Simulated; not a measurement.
# Ca2Si4Er4, PBEsol +U: a self-consistent calculation at fixed positions

Program: an electronic-structure code (development build), plane waves with its own PAW datasets. The cell is a known structure type with other elements put in, at an estimated volume. It was generated, and needn't be a real material.

## Input

Lengths are in Å, energies in eV and positions fractional. Keys for the starting density, mixing and convergence are left out.

```yaml
crystal:
  lattice:
    - [0.0, 4.39206355, 0.0]
    - [5.54463497, -2.19603177, 0.0]
    - [-0.51304989, 2.19603177, -9.24778053]
  atoms:
    - { symbol: Ca, position: [0.2715, 0.9142, 0.3712] }
    - { symbol: Ca, position: [0.7285, 0.0858, 0.6288] }
    - { symbol: Si, position: [0.3537, 0.2705, 0.5631] }
    - { symbol: Si, position: [0.6463, 0.7295, 0.4369] }
    - { symbol: Si, position: [0.4951, 0.867, 0.8768] }
    - { symbol: Si, position: [0.5049, 0.133, 0.1232] }
    - { symbol: Er, position: [0.99902, 0.67164, 0.6736] }
    - { symbol: Er, position: [0.00098, 0.32836, 0.3264] }
    - { symbol: Er, position: [0.18866, 0.26872, 0.8914] }
    - { symbol: Er, position: [0.81134, 0.73128, 0.1086] }
kpoints:
  mp_grid: { grid: [5, 3, 2], shift: [0.0, 0.0, 0.0] }
magnetization:
  spin_polarized: false
scf:
  occupations: { method: fermi_dirac }
hamiltonian:
  pseudopotentials: { kind: paw }
  xc: pbesol
  hubbard: { projectors: atomic, sites: [{ species: Er, l: f, u_eff: 4.35 }] }
basis:
  ecutwfc: 420
```

## Result

- Free energy: -53957.7718 eV per cell, -5395.7772 eV per atom (its zero depends on the PAW datasets)
- Energy extrapolated to zero smearing: -53957.6460 eV per cell
- Valence electrons: 124
- k-points at the start of the run: 16
- Spin: not polarised

Electrons near each atom are the smooth valence density's integral over a sphere (radii in Å: Ca 1.40, Si 1.40, Er 1.40). The spheres may overlap, only waves up to 11 Å⁻¹ are summed, and the values aren't ionic charges.

| Atom | Electrons |
|---|---|
| Ca 1 | 9.05 |
| Ca 2 | 9.05 |
| Si 3 | 3.47 |
| Si 4 | 3.47 |
| Si 5 | 3.25 |
| Si 6 | 3.25 |
| Er 7 | 20.09 |
| Er 8 | 20.09 |
| Er 9 | 20.02 |
| Er 10 | 20.02 |

Eigenvalues of the Hubbard occupation matrices (for one spin):

- Er 7 4f: 0.01 0.97 0.98 0.99 0.99 0.99 1.00
- Er 8 4f: 0.01 0.97 0.98 0.99 0.99 0.99 1.00
- Er 9 4f: 0.00 0.97 0.98 0.99 0.99 0.99 0.99
- Er 10 4f: 0.00 0.97 0.98 0.99 0.99 0.99 0.99

Long-wave Fourier components of the smooth valence density, as its integral over the cell times exp(-iG·r), in electrons:

| h k l | d, Å | Re | Im |
|---|---|---|---|
| 0 0 1 | 9.248 | -1.24 | 0.00 |
| 0 1 0 | 5.536 | -5.23 | 0.00 |
| 0 1 -1 | 4.870 | -0.74 | 0.00 |
| 0 1 1 | 4.638 | -2.12 | 0.00 |
| 0 0 2 | 4.624 | -10.4 | 0.00 |
| 1 0 0 | 4.004 | 38.4 | 0.00 |
| 1 -1 1 | 4.004 | 38.4 | 0.00 |
| 1 0 1 | 3.970 | 6.03 | 0.00 |
| 1 -1 0 | 3.970 | 6.04 | 0.00 |
| 0 1 -2 | 3.650 | -36.1 | 0.00 |
| 0 1 2 | 3.456 | 49.5 | 0.00 |
| 1 0 -1 | 3.436 | -15.1 | 0.00 |
| 1 -1 2 | 3.436 | -15.1 | 0.00 |
| 1 -1 -1 | 3.372 | 22.6 | 0.00 |

This state isn't known to be the ground state.
